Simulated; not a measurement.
# Ag5Ba2LaS6, PBE: a self-consistent calculation at fixed positions

Program: an electronic-structure code (development build), plane waves with its own PAW datasets. The cell is a slab in vacuum. It was generated, and needn't be a real material.

## Input

Lengths are in Å, energies in eV and positions fractional. Keys for the starting density, mixing and convergence are left out.

```yaml
crystal:
  lattice:
    - [11.311307, 0.0, 0.0]
    - [0.098473, 4.288506, 0.0]
    - [0.0, 0.0, 24.10893189]
  atoms:
    - { symbol: Ag, position: [0.783204, 0.700394, 0.54249462] }
    - { symbol: Ag, position: [0.300854, 0.691422, 0.52172646] }
    - { symbol: Ag, position: [0.039163, 0.678887, 0.53223128] }
    - { symbol: Ba, position: [0.299508, 0.202246, 0.38583266] }
    - { symbol: Ba, position: [0.710061, 0.70566, 0.38400212] }
    - { symbol: La, position: [0.534486, 0.188471, 0.5319022] }
    - { symbol: S, position: [0.955758, 0.675603, 0.61599788] }
    - { symbol: S, position: [0.125426, 0.683045, 0.44125072] }
    - { symbol: S, position: [0.610306, 0.684004, 0.61071728] }
    - { symbol: S, position: [0.467228, 0.667884, 0.44846926] }
    - { symbol: Ag, position: [0.988975, 0.196577, 0.44452862] }
    - { symbol: Ag, position: [0.100011, 0.203709, 0.61564137] }
    - { symbol: S, position: [0.759523, 0.207625, 0.4753849] }
    - { symbol: S, position: [0.312408, 0.159291, 0.58267117] }
kpoints:
  mp_grid: { grid: [2, 4, 1], shift: [0.0, 0.0, 0.0] }
magnetization:
  spin_polarized: false
scf:
  occupations: { method: fermi_dirac }
hamiltonian:
  pseudopotentials: { kind: paw }
  xc: pbe
basis:
  ecutwfc: 420
```

## Result

- Free energy: -61523.0117 eV per cell, -4394.5008 eV per atom (its zero depends on the PAW datasets)
- Energy extrapolated to zero smearing: -61522.8990 eV per cell
- Valence electrons: 162
- k-points at the start of the run: 6
- Spin: not polarised

Electrons near each atom are the smooth valence density's integral over a sphere (radii in Å: Ag 1.40, Ba 1.40, La 1.40, S 1.32). The spheres may overlap, only waves up to 11 Å⁻¹ are summed, and the values aren't ionic charges.

| Atom | Electrons |
|---|---|
| Ag 1 | 17.99 |
| Ag 2 | 18.04 |
| Ag 3 | 18.25 |
| Ba 4 | 7.32 |
| Ba 5 | 7.33 |
| La 6 | 8.17 |
| S 7 | 5.28 |
| S 8 | 5.33 |
| S 9 | 5.15 |
| S 10 | 5.33 |
| Ag 11 | 17.93 |
| Ag 12 | 17.92 |
| S 13 | 5.29 |
| S 14 | 5.26 |

Long-wave Fourier components of the smooth valence density, as its integral over the cell times exp(-iG·r), in electrons:

| h k l | d, Å | Re | Im |
|---|---|---|---|
| 0 0 1 | 24.109 | -144 | 12.7 |
| 0 0 2 | 12.055 | 97.6 | -21.4 |
| 1 0 0 | 11.308 | 31.8 | -10.6 |
| 1 0 1 | 10.238 | -23.8 | 17.5 |
| 1 0 -1 | 10.238 | -32.0 | 0.15 |
| 1 0 2 | 8.247 | 12.1 | -15.1 |
| 1 0 -2 | 8.247 | 23.6 | 6.56 |
| 0 0 3 | 8.036 | -45.1 | 23.4 |
| 1 0 3 | 6.551 | -1.62 | 3.90 |
| 1 0 -3 | 6.551 | -9.58 | -5.31 |
| 0 0 4 | 6.027 | 6.44 | -19.6 |
| 2 0 0 | 5.654 | 4.54 | -8.50 |
| 2 0 1 | 5.505 | 5.06 | 9.19 |
| 2 0 -1 | 5.505 | -13.6 | -0.03 |

This state isn't known to be the ground state.
